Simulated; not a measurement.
# Pa, r2SCAN: a self-consistent calculation at fixed positions

Program: an electronic-structure code (development build), plane waves with its own PAW datasets. The cell is a known structure type with other elements put in, then strained and with its atoms displaced. It was generated, and needn't be a real material.

## Input

Lengths are in Å, energies in eV and positions fractional. Keys for the starting density, mixing and convergence are left out.

```yaml
crystal:
  lattice:
    - [-1.965455, 1.890005, 2.010419]
    - [1.85572, -1.916769, 1.927448]
    - [2.058112, 2.009425, -2.037183]
  atoms:
    - { symbol: Pa, position: [0.947895, 0.931353, 0.935875] }
kpoints:
  mp_grid: { grid: [6, 7, 6], shift: [0.0, 0.5, 0.5] }
magnetization:
  spin_polarized: false
scf:
  occupations: { method: fermi_dirac, width: 0.0701 }
  lower_state_search: "off"
hamiltonian:
  pseudopotentials: { kind: paw }
  xc: r2scan
basis:
  ecutwfc: 500
```

## Result

- Free energy: -13657.1087 eV per cell, -13657.1087 eV per atom (its zero depends on the PAW datasets)
- Energy extrapolated to zero smearing: -13657.0785 eV per cell
- Valence electrons: 13
- k-points at the start of the run: 126
- Spin: not polarised

Electrons near each atom are the smooth valence density's integral over a sphere (radii in Å: Pa 1.40). The spheres may overlap, only waves up to 11 Å⁻¹ are summed, and the values aren't ionic charges.

| Atom | Electrons |
|---|---|
| Pa 1 | 9.72 |

Long-wave Fourier components of the smooth valence density, as its integral over the cell times exp(-iG·r), in electrons:

| h k l | d, Å | Re | Im |
|---|---|---|---|
| 1 0 -1 | 2.852 | 4.12 | -0.31 |
| 0 0 1 | 2.825 | 3.74 | 1.60 |
| 0 1 -1 | 2.784 | 3.94 | 0.11 |
| 1 0 0 | 2.752 | 3.62 | 1.23 |
| 0 1 0 | 2.698 | 3.33 | 1.53 |
| 1 -1 0 | 2.696 | 3.63 | -0.38 |
| 1 1 -1 | 1.966 | 1.43 | 0.53 |
| 1 -1 -1 | 1.953 | 1.30 | -0.72 |
| 1 -1 1 | 1.948 | 1.40 | 0.43 |
| 1 0 -2 | 1.657 | 0.54 | -0.28 |
| 1 1 -2 | 1.652 | 0.59 | -0.03 |
| 0 1 -2 | 1.641 | 0.53 | -0.21 |
| 2 0 -1 | 1.612 | 0.49 | 0.13 |
| 1 0 1 | 1.598 | 0.34 | 0.30 |

This state isn't known to be the ground state.
